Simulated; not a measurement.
# LuAu2, PBEsol: a self-consistent calculation at fixed positions

Program: an electronic-structure code (development build), plane waves with its own PAW datasets. The cell is a known structure type with other elements put in, at an estimated volume. It was generated, and needn't be a real material.

## Input

Lengths are in Å, energies in eV and positions fractional. Keys for the starting density, mixing and convergence are left out.

```yaml
crystal:
  lattice:
    - [0.0, 3.680697, 0.0]
    - [3.680697, 0.0, 0.0]
    - [1.840348, 1.840348, -4.475173]
  atoms:
    - { symbol: Lu, position: [0.0, 0.0, 0.0] }
    - { symbol: Au, position: [0.342, 0.342, 0.316] }
    - { symbol: Au, position: [0.658, 0.658, 0.684] }
kpoints:
  mp_grid: { grid: [5, 5, 4], shift: [0.0, 0.0, 0.5] }
magnetization:
  spin_polarized: false
scf:
  occupations: { method: fermi_dirac, width: 0.0207 }
  lower_state_search: "off"
hamiltonian:
  pseudopotentials: { kind: paw }
  xc: pbesol
basis:
  ecutwfc: 420
```

## Result

- Free energy: -40628.2524 eV per cell, -13542.7508 eV per atom (its zero depends on the PAW datasets)
- Energy extrapolated to zero smearing: -40628.2518 eV per cell
- Valence electrons: 63
- k-points at the start of the run: 30
- Spin: not polarised

Electrons near each atom are the smooth valence density's integral over a sphere (radii in Å: Lu 1.40, Au 1.40). The spheres may overlap, only waves up to 11 Å⁻¹ are summed, and the values aren't ionic charges.

| Atom | Electrons |
|---|---|
| Lu 1 | 22.91 |
| Au 2 | 17.88 |
| Au 3 | 17.88 |

Long-wave Fourier components of the smooth valence density, as its integral over the cell times exp(-iG·r), in electrons:

| h k l | d, Å | Re | Im |
|---|---|---|---|
| 0 0 1 | 4.475 | 8.40 | 0.00 |
| 0 1 0 | 3.404 | 4.20 | 0.00 |
| 0 1 1 | 3.404 | 4.19 | 0.00 |
| 1 0 0 | 3.404 | 4.20 | 0.00 |
| 1 0 1 | 3.404 | 4.19 | 0.00 |
| 1 1 1 | 2.603 | 35.9 | 0.00 |
| 1 -1 0 | 2.603 | 35.9 | 0.00 |
| 0 1 -1 | 2.318 | 31.6 | 0.00 |
| 1 0 -1 | 2.318 | 31.6 | 0.00 |
| 0 1 2 | 2.318 | 31.6 | 0.00 |
| 1 0 2 | 2.318 | 31.6 | 0.00 |
| 1 1 0 | 2.250 | 7.29 | 0.00 |
| 1 1 2 | 2.250 | 7.29 | 0.00 |
| 1 -1 1 | 2.250 | 7.29 | 0.00 |

This state isn't known to be the ground state.
